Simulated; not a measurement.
# C3H7, B3LYP: a self-consistent calculation at fixed positions

Program: an electronic-structure code (development build), plane waves with its own PAW datasets. The system is an isolated atom, molecule or cluster in a periodic box.

## Input

Lengths are in Å, energies in eV and positions fractional. Keys for the starting density, mixing and convergence are left out.

```yaml
crystal:
  lattice:
    - [12.737186, 0.0, 0.0]
    - [0.0, 12.549642, 0.0]
    - [0.0, 0.0, 12.227995]
  atoms:
    - { symbol: C, position: [0.492436472, 0.501631461, 0.453073342], spin: 0.0 }
    - { symbol: C, position: [0.428262151, 0.560112868, 0.538640424], spin: 0.0 }
    - { symbol: C, position: [0.57473451, 0.434083159, 0.513107895], spin: 1.0 }
    - { symbol: H, position: [0.531590883, 0.55528669, 0.400336731], spin: 0.0 }
    - { symbol: H, position: [0.44243745, 0.449266195, 0.406323689], spin: 0.0 }
    - { symbol: H, position: [0.478411718, 0.594185177, 0.599663269], spin: 0.0 }
    - { symbol: H, position: [0.388324244, 0.626982978, 0.497775538], spin: 0.0 }
    - { symbol: H, position: [0.372187565, 0.508967448, 0.573477611], spin: 0.0 }
    - { symbol: H, position: [0.627812435, 0.397878721, 0.453909387], spin: 0.0 }
    - { symbol: H, position: [0.535448852, 0.373017022, 0.558920482], spin: 0.0 }
kpoints:
  mp_grid: { grid: [1, 1, 1], shift: [0, 0, 0] }
magnetization:
  spin_polarized: true
scf:
  occupations: { method: gaussian, width: 0.0592 }
hamiltonian:
  pseudopotentials: { kind: paw }
  xc: b3lyp
basis:
  ecutwfc: 420
```

## Result

- Free energy: -868.4898 eV per cell, -86.8490 eV per atom (its zero depends on the PAW datasets)
- Valence electrons: 19
- k-points at the start of the run: 1
- Spin: collinear
- Total spin moment of the cell: about 1.0 μB

Electrons near each atom are the smooth valence density's integral over a sphere (radii in Å: C 1.06, H 0.66). The spheres may overlap, only waves up to 11 Å⁻¹ are summed, and the values aren't ionic charges. The spin moments are the program's own, from other spheres that don't overlap.

| Atom | Electrons | Spin moment, μB |
|---|---|---|
| C 1 | 4.71 | 0.00 |
| C 2 | 4.71 | 0.00 |
| C 3 | 4.24 | 0.17 |
| H 4 | 0.93 | 0.00 |
| H 5 | 0.90 | 0.02 |
| H 6 | 0.91 | 0.00 |
| H 7 | 0.87 | 0.00 |
| H 8 | 0.94 | 0.00 |
| H 9 | 0.88 | 0.00 |
| H 10 | 0.90 | 0.00 |

Long-wave Fourier components of the smooth valence density, as its integral over the cell times exp(-iG·r), in electrons:

| h k l | d, Å | Re | Im |
|---|---|---|---|
| 1 0 0 | 12.737 | -16.7 | -0.78 |
| 0 1 0 | 12.550 | -16.8 | -0.03 |
| 0 0 1 | 12.228 | -17.4 | 0.13 |
| 1 1 0 | 8.940 | 17.1 | 0.76 |
| 1 -1 0 | 8.940 | 12.6 | 0.79 |
| 1 0 1 | 8.821 | 15.9 | 0.67 |
| 1 0 -1 | 8.821 | 14.7 | 0.61 |
| 0 1 1 | 8.758 | 15.0 | 0.16 |
| 0 1 -1 | 8.758 | 15.8 | 0.06 |
| 1 1 1 | 7.217 | -15.9 | -0.62 |
| 1 1 -1 | 7.217 | -15.5 | -0.80 |
| 1 -1 1 | 7.217 | -12.3 | -1.08 |
| 1 -1 -1 | 7.217 | -10.5 | -0.07 |
| 2 0 0 | 6.369 | 11.1 | 1.23 |

This state isn't known to be the ground state.
